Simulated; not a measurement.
# H3LiEu, PBE: a self-consistent calculation at fixed positions

Program: an electronic-structure code (development build), plane waves with its own PAW datasets. The cell is strained, with displaced atoms. It was generated, and needn't be a real material.

## Input

Lengths are in Å, energies in eV and positions fractional. Keys for the starting density, mixing and convergence are left out.

```yaml
crystal:
  lattice:
    - [3.766808, 0.059998, 0.012032]
    - [0.059998, 3.743621, 0.04446]
    - [0.012032, 0.04446, 3.694113]
  atoms:
    - { symbol: H, position: [0.466443, 0.003907, 0.012969] }
    - { symbol: H, position: [0.97624, 0.519428, 0.945343] }
    - { symbol: H, position: [0.012874, 0.034572, 0.504228] }
    - { symbol: Li, position: [0.993033, 0.992324, 0.962246] }
    - { symbol: Eu, position: [0.495144, 0.509241, 0.522179] }
kpoints:
  mp_grid: { grid: [5, 5, 5], shift: [0.5, 0.5, 0.5] }
magnetization:
  spin_polarized: false
scf:
  occupations: { method: fermi_dirac }
  lower_state_search: "off"
hamiltonian:
  pseudopotentials: { kind: paw }
  xc: pbe
basis:
  ecutwfc: 420
```

## Result

- Free energy: -9014.4344 eV per cell, -1802.8869 eV per atom (its zero depends on the PAW datasets)
- Energy extrapolated to zero smearing: -9014.0656 eV per cell
- Valence electrons: 23
- k-points at the start of the run: 63
- Spin: not polarised

Electrons near each atom are the smooth valence density's integral over a sphere (radii in Å: H 0.66, Li 1.40, Eu 1.40). The spheres may overlap, only waves up to 11 Å⁻¹ are summed, and the values aren't ionic charges.

| Atom | Electrons |
|---|---|
| H 1 | 0.64 |
| H 2 | 0.65 |
| H 3 | 0.65 |
| Li 4 | 3.25 |
| Eu 5 | 14.76 |

Long-wave Fourier components of the smooth valence density, as its integral over the cell times exp(-iG·r), in electrons:

| h k l | d, Å | Re | Im |
|---|---|---|---|
| 1 0 0 | 3.765 | -8.48 | -0.38 |
| 0 1 0 | 3.741 | -8.45 | 0.67 |
| 0 0 1 | 3.693 | -8.38 | 2.36 |
| 1 1 0 | 2.697 | 9.81 | -0.44 |
| 0 1 1 | 2.660 | 9.49 | -1.25 |
| 1 0 1 | 2.644 | 9.46 | -0.12 |
| 1 0 -1 | 2.629 | 9.46 | 0.80 |
| 1 -1 0 | 2.613 | 9.55 | 0.49 |
| 0 1 -1 | 2.598 | 9.51 | 0.84 |
| 1 1 1 | 2.201 | -6.87 | 1.57 |
| 1 1 -1 | 2.156 | -6.64 | -0.79 |
| 1 -1 -1 | 2.146 | -6.51 | -2.08 |
| 1 -1 1 | 2.120 | -6.45 | 0.24 |
| 2 0 0 | 1.883 | 8.02 | 0.68 |

This state isn't known to be the ground state.
